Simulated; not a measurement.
# GaP, HSE06 with spin-orbit coupling: a self-consistent calculation at fixed positions

Program: an electronic-structure code (development build), plane waves with its own PAW datasets. The cell is strained, with displaced atoms. It was generated, and needn't be a real material.

## Input

Lengths are in Å, energies in eV and positions fractional. Keys for the starting density, mixing and convergence are left out.

```yaml
crystal:
  lattice:
    - [-0.030705, 2.713449, 2.684023]
    - [2.709159, -0.016067, 2.669386]
    - [2.705252, 2.694905, -0.01216]
  atoms:
    - { symbol: Ga, position: [0.994666, 0.994152, 0.005598] }
    - { symbol: P, position: [0.258228, 0.256104, 0.241358] }
kpoints:
  mp_grid: { grid: [3, 4, 4], shift: [0, 0, 0] }
magnetization:
  noncollinear: true
  spin_orbit: true
scf:
  occupations: { method: fermi_dirac, width: 0.0592 }
hamiltonian:
  pseudopotentials: { kind: paw_fr }
  xc: hse06
basis:
  ecutwfc: 420
```

## Result

The hybrid ran on the mesh above. Its free energy and density were then corrected to a 6×6×6 mesh, by adding the change that a PBE run showed between the two meshes.

- Free energy: -4539.9545 eV per cell, -2269.9773 eV per atom (its zero depends on the PAW datasets)
- Valence electrons: 18
- k-points at the start of the run: 26
- Spin: spinor wavefunctions, with every site's spin moment under 0.01 μB

Electrons near each atom are the smooth valence density's integral over a sphere (radii in Å: Ga 1.40, P 1.39). The spheres may overlap, only waves up to 11 Å⁻¹ are summed, and the values aren't ionic charges.

| Atom | Electrons |
|---|---|
| Ga 1 | 12.35 |
| P 2 | 4.74 |

Long-wave Fourier components of the smooth valence density, as its integral over the cell times exp(-iG·r), in electrons:

| h k l | d, Å | Re | Im |
|---|---|---|---|
| 1 0 0 | 3.149 | 9.20 | -1.73 |
| 0 1 0 | 3.126 | 9.20 | -1.67 |
| 0 0 1 | 3.120 | 9.37 | -2.31 |
| 1 1 1 | 3.102 | 9.30 | 2.28 |
| 0 1 1 | 2.722 | 7.17 | -0.01 |
| 1 0 1 | 2.712 | 7.16 | -0.02 |
| 1 1 0 | 2.683 | 7.15 | 0.71 |
| 1 -1 0 | 1.934 | 6.95 | -0.02 |
| 1 0 -1 | 1.920 | 6.90 | 0.45 |
| 1 1 2 | 1.909 | 6.89 | 0.00 |
| 2 1 1 | 1.908 | 6.85 | 0.45 |
| 0 1 -1 | 1.907 | 6.85 | 0.47 |
| 1 2 1 | 1.901 | 6.82 | 0.47 |
| 1 -1 -1 | 1.649 | 5.83 | 0.04 |

This state isn't known to be the ground state.
